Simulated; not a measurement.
# C3BeSi4Nd2, a composed functional: a self-consistent calculation at fixed positions

Program: an electronic-structure code (development build), plane waves with its own PAW datasets. The cell is a crystal's, with a point defect. It was generated, and needn't be a real material.

## Input

Lengths are in Å, energies in eV and positions fractional. Keys for the starting density, mixing and convergence are left out.

```yaml
crystal:
  lattice:
    - [6.009805, 0.082274, 0.103477]
    - [0.082274, 6.086812, -0.026472]
    - [0.072409, -0.018524, 4.134785]
  atoms:
    - { symbol: C, position: [0.143356, 0.66626, 0.489154] }
    - { symbol: C, position: [0.325209, 0.166798, 0.508402] }
    - { symbol: C, position: [0.832148, 0.359715, 0.516906] }
    - { symbol: Be, position: [0.692134, 0.845222, 0.514016] }
    - { symbol: Si, position: [0.344104, 0.870117, 0.477468] }
    - { symbol: Si, position: [0.151549, 0.381211, 0.512808] }
    - { symbol: Si, position: [0.641985, 0.135403, 0.495209] }
    - { symbol: Si, position: [0.878314, 0.632541, 0.476488] }
    - { symbol: Nd, position: [0.990941, 0.002517, 0.009862] }
    - { symbol: Nd, position: [0.507041, 0.50256, 0.982025] }
kpoints:
  mp_grid: { grid: [3, 3, 4], shift: [0.5, 0.0, 0.5] }
magnetization:
  spin_polarized: false
scf:
  occupations: { method: fermi_dirac, width: 0.0777 }
  lower_state_search: "off"
hamiltonian:
  pseudopotentials: { kind: paw }
  xc: { exchange: rpbe, correlation: lyp }
basis:
  ecutwfc: 420
```

## Result

- Free energy: -18069.5221 eV per cell, -1806.9522 eV per atom (its zero depends on the PAW datasets)
- Energy extrapolated to zero smearing: -18069.2090 eV per cell
- Valence electrons: 58
- k-points at the start of the run: 18
- Spin: not polarised

Electrons near each atom are the smooth valence density's integral over a sphere (radii in Å: C 1.06, Be 1.31, Si 1.40, Nd 1.40). The spheres may overlap, only waves up to 11 Å⁻¹ are summed, and the values aren't ionic charges.

| Atom | Electrons |
|---|---|
| C 1 | 4.47 |
| C 2 | 4.25 |
| C 3 | 4.21 |
| Be 4 | 3.32 |
| Si 5 | 4.42 |
| Si 6 | 5.01 |
| Si 7 | 4.41 |
| Si 8 | 5.40 |
| Nd 9 | 11.60 |
| Nd 10 | 11.58 |

Long-wave Fourier components of the smooth valence density, as its integral over the cell times exp(-iG·r), in electrons:

| h k l | d, Å | Re | Im |
|---|---|---|---|
| 0 1 0 | 6.085 | -1.46 | -1.18 |
| 1 0 0 | 6.005 | 2.07 | -0.56 |
| 1 1 0 | 4.334 | 12.9 | 0.60 |
| 1 -1 0 | 4.217 | 10.7 | -2.35 |
| 0 0 1 | 4.133 | -0.71 | 0.37 |
| 1 0 1 | 3.461 | -1.96 | 0.86 |
| 0 1 -1 | 3.434 | 0.55 | 2.64 |
| 0 1 1 | 3.404 | 2.17 | -0.29 |
| 1 0 -1 | 3.350 | -1.41 | 3.51 |
| 0 2 0 | 3.042 | 9.74 | -1.58 |
| 1 1 1 | 3.019 | 16.8 | -0.36 |
| 2 0 0 | 3.003 | 8.03 | 1.41 |
| 1 -1 1 | 2.999 | 18.0 | 3.17 |
| 1 1 -1 | 2.964 | 15.7 | -0.72 |

This state isn't known to be the ground state.
